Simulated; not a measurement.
# O6Sr2Te2, ωPBEh: a self-consistent calculation at fixed positions

Program: an electronic-structure code (development build), plane waves with its own PAW datasets. The cell is a known structure type with other elements put in, then strained and with its atoms displaced. It was generated, and needn't be a real material.

## Input

Lengths are in Å, energies in eV and positions fractional. Keys for the starting density, mixing and convergence are left out.

```yaml
crystal:
  lattice:
    - [4.484812, -0.025002, 0.022814]
    - [-0.032072, 5.69758, -0.037226]
    - [-1.908037, -0.031864, 6.541785]
  atoms:
    - { symbol: O, position: [0.168807, 0.025764, 0.318302] }
    - { symbol: O, position: [0.808108, 0.533084, 0.679823] }
    - { symbol: O, position: [0.815843, 0.958701, 0.672467] }
    - { symbol: O, position: [0.196358, 0.464783, 0.324901] }
    - { symbol: O, position: [0.642059, 0.237169, 0.10745] }
    - { symbol: O, position: [0.331785, 0.743954, 0.900123] }
    - { symbol: Sr, position: [0.335944, 0.244711, 0.677783] }
    - { symbol: Sr, position: [0.649454, 0.762946, 0.302307] }
    - { symbol: Te, position: [0.081271, 0.250126, 0.159007] }
    - { symbol: Te, position: [0.932493, 0.71405, 0.863761] }
kpoints:
  mp_grid: { grid: [3, 2, 2], shift: [0, 0, 0] }
magnetization:
  spin_polarized: false
scf:
  occupations: { method: fermi_dirac, width: 0.01 }
hamiltonian:
  pseudopotentials: { kind: paw }
  xc: wpbeh
basis:
  ecutwfc: 420
```

## Result

The hybrid ran on the mesh above. Its free energy and density were then corrected to a 4×3×3 mesh, by adding the change that a PBE run showed between the two meshes.

- Free energy: -24458.0237 eV per cell, -2445.8024 eV per atom (its zero depends on the PAW datasets)
- Valence electrons: 88
- k-points at the start of the run: 8
- Spin: not polarised

Electrons near each atom are the smooth valence density's integral over a sphere (radii in Å: O 0.95, Sr 1.40, Te 1.40). The spheres may overlap, only waves up to 11 Å⁻¹ are summed, and the values aren't ionic charges.

| Atom | Electrons |
|---|---|
| O 1 | 5.99 |
| O 2 | 6.10 |
| O 3 | 5.75 |
| O 4 | 6.02 |
| O 5 | 5.72 |
| O 6 | 5.86 |
| Sr 7 | 7.93 |
| Sr 8 | 7.93 |
| Te 9 | 16.15 |
| Te 10 | 16.09 |

Long-wave Fourier components of the smooth valence density, as its integral over the cell times exp(-iG·r), in electrons:

| h k l | d, Å | Re | Im |
|---|---|---|---|
| 0 0 1 | 6.551 | 9.44 | -1.81 |
| 0 1 0 | 5.697 | -1.78 | 0.13 |
| 0 1 -1 | 4.327 | 15.2 | 4.71 |
| 1 0 0 | 4.311 | 16.2 | -1.47 |
| 0 1 1 | 4.271 | -18.8 | -1.12 |
| 1 0 -1 | 4.166 | 17.4 | -0.25 |
| 1 -1 0 | 3.462 | 12.2 | -0.63 |
| 1 1 0 | 3.414 | -15.2 | 0.42 |
| 1 -1 -1 | 3.372 | -27.0 | 0.63 |
| 1 1 -1 | 3.354 | 20.0 | 1.50 |
| 0 0 2 | 3.276 | -21.5 | -0.50 |
| 1 0 1 | 3.218 | -5.28 | 0.25 |
| 1 0 -2 | 3.042 | -13.7 | -1.56 |
| 0 1 -2 | 2.856 | 28.1 | 4.64 |

This state isn't known to be the ground state.
